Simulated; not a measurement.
# Si3Rh3Cl3, r2SCAN: a self-consistent calculation at fixed positions

Program: an electronic-structure code (development build), plane waves with its own PAW datasets. The cell is a known structure type with other elements put in, then strained and with its atoms displaced. It was generated, and needn't be a real material.

## Input

Lengths are in Å, energies in eV and positions fractional. Keys for the starting density, mixing and convergence are left out.

```yaml
crystal:
  lattice:
    - [3.657382, 6.060792, 0.063877]
    - [-3.083248, 5.729315, 0.014268]
    - [0.026262, 0.023883, 3.76274]
  atoms:
    - { symbol: Si, position: [0.744839, 0.26104, 0.00612] }
    - { symbol: Si, position: [0.273527, 0.00591, 0.972142] }
    - { symbol: Si, position: [0.99899, 0.750364, 0.000174] }
    - { symbol: Rh, position: [0.010576, 0.995059, 0.491857] }
    - { symbol: Rh, position: [0.331228, 0.336841, 0.978122] }
    - { symbol: Rh, position: [0.669583, 0.65807, 0.978467] }
    - { symbol: Cl, position: [0.410882, 0.607364, 0.502877] }
    - { symbol: Cl, position: [0.588722, 0.991192, 0.514963] }
    - { symbol: Cl, position: [0.991484, 0.44268, 0.481709] }
kpoints:
  mp_grid: { grid: [3, 3, 5], shift: [0.0, 0.0, 0.5] }
magnetization:
  spin_polarized: false
scf:
  occupations: { method: fermi_dirac }
  lower_state_search: "off"
hamiltonian:
  pseudopotentials: { kind: paw }
  xc: r2scan
basis:
  ecutwfc: 500
```

## Result

- Free energy: -24412.0645 eV per cell, -2712.4516 eV per atom (its zero depends on the PAW datasets)
- Energy extrapolated to zero smearing: -24411.9796 eV per cell
- Valence electrons: 84
- k-points at the start of the run: 23
- Spin: not polarised

Electrons near each atom are the smooth valence density's integral over a sphere (radii in Å: Si 1.40, Rh 1.40, Cl 1.28). The spheres may overlap, only waves up to 11 Å⁻¹ are summed, and the values aren't ionic charges.

| Atom | Electrons |
|---|---|
| Si 1 | 3.20 |
| Si 2 | 3.18 |
| Si 3 | 3.23 |
| Rh 4 | 16.36 |
| Rh 5 | 16.17 |
| Rh 6 | 16.23 |
| Cl 7 | 6.22 |
| Cl 8 | 6.24 |
| Cl 9 | 6.21 |

Long-wave Fourier components of the smooth valence density, as its integral over the cell times exp(-iG·r), in electrons:

| h k l | d, Å | Re | Im |
|---|---|---|---|
| 1 0 0 | 6.092 | -1.32 | -0.59 |
| 1 1 0 | 5.873 | -1.75 | -0.95 |
| 0 1 0 | 5.600 | -2.50 | 1.95 |
| 0 0 1 | 3.762 | 3.97 | 2.96 |
| 2 1 0 | 3.536 | 29.4 | -4.69 |
| 1 -1 0 | 3.358 | 27.8 | 2.85 |
| 1 2 0 | 3.248 | 29.1 | 5.32 |
| 1 0 1 | 3.228 | -18.5 | -2.31 |
| 1 1 1 | 3.185 | -18.2 | -1.67 |
| 1 0 -1 | 3.175 | -18.5 | 3.41 |
| 1 1 -1 | 3.151 | -17.7 | 2.27 |
| 0 1 -1 | 3.131 | -19.0 | -0.49 |
| 0 1 1 | 3.115 | -19.3 | -3.09 |
| 2 0 0 | 3.046 | 4.90 | -0.75 |

This state isn't known to be the ground state.
